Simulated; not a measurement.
# K6Au2S4, r2SCAN: a self-consistent calculation at fixed positions

Program: an electronic-structure code (development build), plane waves with its own PAW datasets. The cell is a known structure type with other elements put in, then strained and with its atoms displaced. It was generated, and needn't be a real material.

## Input

Lengths are in Å, energies in eV and positions fractional. Keys for the starting density, mixing and convergence are left out.

```yaml
crystal:
  lattice:
    - [4.329201, 2.440487, 5.818783]
    - [-4.316804, 2.500675, 5.783979]
    - [0.058323, -5.036435, 5.841984]
  atoms:
    - { symbol: K, position: [0.960468, 0.528494, 0.264676] }
    - { symbol: K, position: [0.259148, 0.959482, 0.535051] }
    - { symbol: K, position: [0.545901, 0.2461, 0.973681] }
    - { symbol: K, position: [0.037428, 0.471454, 0.746108] }
    - { symbol: K, position: [0.748893, 0.04093, 0.449911] }
    - { symbol: K, position: [0.458291, 0.746746, 0.034569] }
    - { symbol: Au, position: [0.000158, 0.997716, 0.992559] }
    - { symbol: Au, position: [0.503421, 0.50752, 0.496795] }
    - { symbol: S, position: [0.136481, 0.144689, 0.122471] }
    - { symbol: S, position: [0.368953, 0.351251, 0.370757] }
    - { symbol: S, position: [0.864056, 0.863361, 0.874426] }
    - { symbol: S, position: [0.648293, 0.633755, 0.624281] }
kpoints:
  mp_grid: { grid: [3, 3, 3], shift: [0.5, 0.5, 0.0] }
magnetization:
  spin_polarized: false
scf:
  occupations: { method: fermi_dirac, width: 0.1271 }
  lower_state_search: "off"
hamiltonian:
  pseudopotentials: { kind: paw }
  xc: r2scan
basis:
  ecutwfc: 500
```

## Result

- Free energy: -39218.5551 eV per cell, -3268.2129 eV per atom (its zero depends on the PAW datasets)
- Energy extrapolated to zero smearing: -39218.5550 eV per cell
- Valence electrons: 116
- k-points at the start of the run: 14
- Spin: not polarised

Electrons near each atom are the smooth valence density's integral over a sphere (radii in Å: K 1.40, Au 1.40, S 1.32). The spheres may overlap, only waves up to 11 Å⁻¹ are summed, and the values aren't ionic charges.

| Atom | Electrons |
|---|---|
| K 1 | 7.85 |
| K 2 | 7.84 |
| K 3 | 7.84 |
| K 4 | 7.84 |
| K 5 | 7.84 |
| K 6 | 7.83 |
| Au 7 | 17.99 |
| Au 8 | 17.93 |
| S 9 | 5.32 |
| S 10 | 5.32 |
| S 11 | 5.41 |
| S 12 | 5.38 |

Long-wave Fourier components of the smooth valence density, as its integral over the cell times exp(-iG·r), in electrons:

| h k l | d, Å | Re | Im |
|---|---|---|---|
| 0 0 1 | 6.922 | -0.49 | -0.67 |
| 0 1 0 | 6.888 | -0.17 | 0.52 |
| 1 0 0 | 6.853 | -0.16 | 1.00 |
| 1 1 1 | 5.814 | 2.00 | 2.00 |
| 1 0 1 | 5.738 | 23.7 | 1.35 |
| 0 1 1 | 5.659 | 22.5 | -0.30 |
| 1 1 0 | 5.659 | 21.8 | -1.00 |
| 0 1 -1 | 4.357 | 31.5 | -1.17 |
| 1 -1 0 | 4.323 | 27.6 | -0.35 |
| 1 0 -1 | 4.305 | 28.1 | -2.10 |
| 1 1 2 | 3.788 | 19.9 | 0.05 |
| 2 1 1 | 3.766 | 18.0 | 0.46 |
| 1 2 1 | 3.755 | 20.5 | -0.34 |
| 1 -1 1 | 3.693 | 1.21 | 0.70 |

This state isn't known to be the ground state.
